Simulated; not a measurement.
# As3Sn4, PBE: a self-consistent calculation at fixed positions

Program: an electronic-structure code (development build), plane waves with its own PAW datasets. The cell matches entry 1010003 of the Crystallography Open Database, at 1.019 times its volume per atom.

## Input

Lengths are in Å, energies in eV and positions fractional. Keys for the starting density, mixing and convergence are left out.

```yaml
crystal:
  lattice:
    - [0.685938, -4.051217, 0.0]
    - [0.0, 2.083674, -3.541352]
    - [12.30639, 0.0, 0.0]
  atoms:
    - { symbol: As, position: [0.0, 0.0, 0.0] }
    - { symbol: Sn, position: [0.7142, 0.8571, 0.4287] }
    - { symbol: Sn, position: [0.2858, 0.1429, 0.5713] }
    - { symbol: Sn, position: [0.4286, 0.7143, 0.8571] }
    - { symbol: Sn, position: [0.5714, 0.2857, 0.1429] }
    - { symbol: As, position: [0.1428, 0.5714, 0.2858] }
    - { symbol: As, position: [0.8572, 0.4286, 0.7142] }
kpoints:
  mp_grid: { grid: [5, 5, 2], shift: [0.5, 0.0, 0.5] }
magnetization:
  spin_polarized: false
scf:
  occupations: { method: fermi_dirac }
  lower_state_search: "off"
hamiltonian:
  pseudopotentials: { kind: paw }
  xc: pbe
basis:
  ecutwfc: 420
```

## Result

- Free energy: -38665.3314 eV per cell, -5523.6188 eV per atom (its zero depends on the PAW datasets)
- Energy extrapolated to zero smearing: -38665.2843 eV per cell
- Valence electrons: 101
- k-points at the start of the run: 15
- Spin: not polarised

Electrons near each atom are the smooth valence density's integral over a sphere (radii in Å: As 1.40, Sn 1.40). The spheres may overlap, only waves up to 11 Å⁻¹ are summed, and the values aren't ionic charges.

| Atom | Electrons |
|---|---|
| As 1 | 13.94 |
| Sn 2 | 12.22 |
| Sn 3 | 12.22 |
| Sn 4 | 12.10 |
| Sn 5 | 12.10 |
| As 6 | 13.93 |
| As 7 | 13.93 |

Long-wave Fourier components of the smooth valence density, as its integral over the cell times exp(-iG·r), in electrons:

| h k l | d, Å | Re | Im |
|---|---|---|---|
| 0 0 1 | 12.076 | 0.60 | 0.00 |
| 0 0 2 | 6.038 | -1.13 | 0.00 |
| 0 0 3 | 4.025 | 4.00 | 0.00 |
| 0 1 0 | 3.541 | -1.47 | 0.00 |
| 1 0 1 | 3.541 | -1.47 | 0.00 |
| 1 -1 0 | 3.541 | -1.47 | 0.00 |
| 1 0 0 | 3.492 | 4.22 | 0.00 |
| 0 1 1 | 3.492 | 4.19 | 0.00 |
| 1 -1 1 | 3.492 | 4.19 | 0.00 |
| 0 1 -1 | 3.312 | 1.06 | 0.00 |
| 1 0 2 | 3.312 | 1.06 | 0.00 |
| 1 -1 -1 | 3.312 | 1.06 | 0.00 |
| 1 0 -1 | 3.194 | 4.33 | 0.00 |
| 1 -1 2 | 3.194 | 4.33 | 0.00 |

This state isn't known to be the ground state.
